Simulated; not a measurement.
# Mg3Cs3Ga, PBE: a self-consistent calculation at fixed positions

Program: an electronic-structure code (development build), plane waves with its own PAW datasets. The cell is a known structure type with other elements put in, then strained and with its atoms displaced. It was generated, and needn't be a real material.

## Input

Lengths are in Å, energies in eV and positions fractional. Keys for the starting density, mixing and convergence are left out.

```yaml
crystal:
  lattice:
    - [6.001264, -0.001359, -0.015667]
    - [-0.001359, 6.081629, -0.053664]
    - [-0.015667, -0.053664, 6.072321]
  atoms:
    - { symbol: Mg, position: [0.480548, 0.496625, 0.016698] }
    - { symbol: Mg, position: [0.008033, 0.514878, 0.522824] }
    - { symbol: Mg, position: [0.509959, 0.982831, 0.517464] }
    - { symbol: Cs, position: [0.506462, 0.980157, 0.007515] }
    - { symbol: Cs, position: [0.971195, 0.507633, 0.999562] }
    - { symbol: Cs, position: [0.004714, 0.99023, 0.507499] }
    - { symbol: Ga, position: [0.475338, 0.474682, 0.558623] }
kpoints:
  mp_grid: { grid: [3, 3, 3], shift: [0.0, 0.5, 0.5] }
magnetization:
  spin_polarized: false
scf:
  occupations: { method: fermi_dirac }
  lower_state_search: "off"
hamiltonian:
  pseudopotentials: { kind: paw }
  xc: pbe
basis:
  ecutwfc: 420
```

## Result

- Free energy: -26559.8023 eV per cell, -3794.2575 eV per atom (its zero depends on the PAW datasets)
- Energy extrapolated to zero smearing: -26559.6980 eV per cell
- Valence electrons: 70
- k-points at the start of the run: 14
- Spin: not polarised

Electrons near each atom are the smooth valence density's integral over a sphere (radii in Å: Mg 1.40, Cs 1.40, Ga 1.40). The spheres may overlap, only waves up to 11 Å⁻¹ are summed, and the values aren't ionic charges.

| Atom | Electrons |
|---|---|
| Mg 1 | 9.00 |
| Mg 2 | 8.99 |
| Mg 3 | 8.99 |
| Cs 4 | 6.76 |
| Cs 5 | 6.76 |
| Cs 6 | 6.77 |
| Ga 7 | 11.80 |

Long-wave Fourier components of the smooth valence density, as its integral over the cell times exp(-iG·r), in electrons:

| h k l | d, Å | Re | Im |
|---|---|---|---|
| 0 1 0 | 6.081 | -14.2 | 1.27 |
| 0 0 1 | 6.072 | -13.4 | 5.59 |
| 1 0 0 | 6.001 | -14.2 | -1.56 |
| 0 1 -1 | 4.335 | -3.75 | 3.59 |
| 1 0 -1 | 4.279 | -3.70 | 3.89 |
| 1 -1 0 | 4.272 | -2.17 | 1.06 |
| 1 1 0 | 4.270 | -2.88 | 4.33 |
| 0 1 1 | 4.259 | -2.89 | -2.90 |
| 1 0 1 | 4.257 | -2.67 | -0.53 |
| 1 1 -1 | 3.520 | 3.23 | -4.50 |
| 1 -1 1 | 3.509 | 1.88 | 1.16 |
| 1 -1 -1 | 3.480 | 1.87 | -1.26 |
| 1 1 1 | 3.467 | 1.18 | -2.38 |
| 0 2 0 | 3.041 | 38.6 | 4.13 |

This state isn't known to be the ground state.
